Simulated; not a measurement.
# F6ZrPb, a composed functional: a self-consistent calculation at fixed positions

Program: an electronic-structure code (development build), plane waves with its own PAW datasets. The cell is a known structure type with other elements put in, at an estimated volume, with no exact symmetry. It was generated, and needn't be a real material.

## Input

Lengths are in Å, energies in eV and positions fractional. Keys for the starting density, mixing and convergence are left out.

```yaml
crystal:
  lattice:
    - [4.60091719, 0.00260197, 0.08780575]
    - [-0.54457415, 4.65601944, -0.05420662]
    - [-0.46112219, -0.67216551, 4.67756299]
  atoms:
    - { symbol: F, position: [0.287867, 0.281818, 0.893709] }
    - { symbol: F, position: [0.860209, 0.254545, 0.240695] }
    - { symbol: F, position: [0.238594, 0.858843, 0.261325] }
    - { symbol: F, position: [0.716951, 0.710129, 0.1062] }
    - { symbol: F, position: [0.722979, 0.14309, 0.732948] }
    - { symbol: F, position: [0.150069, 0.748915, 0.737364] }
    - { symbol: Zr, position: [0.532542, 0.4888, 0.496088] }
    - { symbol: Pb, position: [0.988519, 0.982284, 0.99595] }
kpoints:
  mp_grid: { grid: [2, 2, 2], shift: [0, 0, 0] }
magnetization:
  spin_polarized: false
scf:
  occupations: { method: fermi_dirac, width: 0.0614 }
hamiltonian:
  pseudopotentials: { kind: paw }
  xc:
    exchange: hjs_pbesol
    correlation: pbesol
    exx: { coeff: 0.252, omega: 0.226 }
basis:
  ecutwfc: 420
```

## Result

The hybrid ran on the mesh above. Its free energy and density were then corrected to a 4×4×4 mesh, by adding the change that a PBEsol run showed between the two meshes.

- Free energy: -20754.4162 eV per cell, -2594.3020 eV per atom (its zero depends on the PAW datasets)
- Valence electrons: 68
- k-points at the start of the run: 8
- Spin: not polarised

Electrons near each atom are the smooth valence density's integral over a sphere (radii in Å: F 0.96, Zr 1.40, Pb 1.40). The spheres may overlap, only waves up to 11 Å⁻¹ are summed, and the values aren't ionic charges.

| Atom | Electrons |
|---|---|
| F 1 | 6.79 |
| F 2 | 6.92 |
| F 3 | 6.87 |
| F 4 | 6.87 |
| F 5 | 6.81 |
| F 6 | 6.90 |
| Zr 7 | 9.60 |
| Pb 8 | 13.99 |

Long-wave Fourier components of the smooth valence density, as its integral over the cell times exp(-iG·r), in electrons:

| h k l | d, Å | Re | Im |
|---|---|---|---|
| 0 0 1 | 4.679 | 10.6 | 0.11 |
| 0 1 0 | 4.603 | 6.79 | 0.43 |
| 1 0 0 | 4.550 | 6.39 | 2.07 |
| 0 1 -1 | 3.562 | 8.22 | 0.11 |
| 1 -1 0 | 3.466 | 7.95 | -3.73 |
| 1 0 -1 | 3.431 | 8.26 | 1.05 |
| 1 0 1 | 3.115 | 15.9 | -1.61 |
| 0 1 1 | 3.058 | 14.8 | 1.14 |
| 1 1 0 | 3.046 | 19.8 | 1.11 |
| 1 -1 1 | 2.841 | 11.0 | 0.56 |
| 1 1 -1 | 2.770 | 9.59 | 1.80 |
| 1 -1 -1 | 2.733 | 10.5 | 2.12 |
| 1 1 1 | 2.380 | -20.4 | 0.44 |
| 0 0 2 | 2.340 | -6.45 | -1.14 |

This state isn't known to be the ground state.
